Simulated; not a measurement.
# LiBiF5Cl, PBE: a self-consistent calculation at fixed positions

Program: an electronic-structure code (development build), plane waves with its own PAW datasets. The cell is a crystal's, with a point defect. It was generated, and needn't be a real material.

## Input

Lengths are in Å, energies in eV and positions fractional. Keys for the starting density, mixing and convergence are left out.

```yaml
crystal:
  lattice:
    - [5.451816, -0.001019, 0.00011]
    - [-2.72679, 4.72563, 0.001374]
    - [0.000688, -3.148592, 4.907777]
  atoms:
    - { symbol: Li, position: [0.495714, 0.982598, 0.482313] }
    - { symbol: Bi, position: [0.977094, 0.996468, 0.008766] }
    - { symbol: F, position: [0.405733, 0.219195, 0.233133] }
    - { symbol: Cl, position: [0.013989, 0.424213, 0.237782] }
    - { symbol: F, position: [0.823282, 0.846042, 0.252309] }
    - { symbol: F, position: [0.597034, 0.772035, 0.741837] }
    - { symbol: F, position: [0.989015, 0.579263, 0.769638] }
    - { symbol: F, position: [0.187651, 0.166246, 0.748789] }
kpoints:
  mp_grid: { grid: [4, 5, 4], shift: [0.0, 0.5, 0.0] }
magnetization:
  spin_polarized: false
scf:
  occupations: { method: fermi_dirac, width: 0.0475 }
  lower_state_search: "off"
hamiltonian:
  pseudopotentials: { kind: paw }
  xc: pbe
total_charge: -2
basis:
  ecutwfc: 420
```

## Result

- Free energy: -17709.5903 eV per cell, -2213.6988 eV per atom (its zero depends on the PAW datasets)
- Energy extrapolated to zero smearing: -17709.5903 eV per cell
- Valence electrons: 62
- k-points at the start of the run: 42
- Spin: not polarised

Electrons near each atom are the smooth valence density's integral over a sphere (radii in Å: Li 1.40, Bi 1.40, F 0.96, Cl 1.28). The spheres may overlap, only waves up to 11 Å⁻¹ are summed, and the values aren't ionic charges.

| Atom | Electrons |
|---|---|
| Li 1 | 2.40 |
| Bi 2 | 14.06 |
| F 3 | 6.78 |
| Cl 4 | 6.89 |
| F 5 | 6.82 |
| F 6 | 6.81 |
| F 7 | 6.78 |
| F 8 | 6.75 |

Long-wave Fourier components of the smooth valence density, as its integral over the cell times exp(-iG·r), in electrons:

| h k l | d, Å | Re | Im |
|---|---|---|---|
| 0 0 1 | 4.909 | 10.5 | 0.31 |
| 0 1 -1 | 4.498 | 14.8 | 1.73 |
| 1 -1 0 | 4.498 | 16.9 | 0.64 |
| 1 0 0 | 4.497 | 14.9 | 1.26 |
| 0 1 0 | 3.978 | 10.8 | 0.99 |
| 1 -1 1 | 3.975 | 7.31 | -1.12 |
| 1 0 -1 | 3.974 | 9.08 | 0.12 |
| 1 -1 -1 | 2.904 | 12.0 | 1.28 |
| 1 0 1 | 2.904 | 13.1 | 2.17 |
| 0 1 -2 | 2.903 | 11.1 | 0.89 |
| 1 -2 1 | 2.728 | -3.04 | 1.24 |
| 1 1 -1 | 2.727 | -5.24 | 4.76 |
| 2 -1 0 | 2.726 | -4.13 | 0.94 |
| 0 1 1 | 2.500 | -0.93 | -3.74 |

This state isn't known to be the ground state.
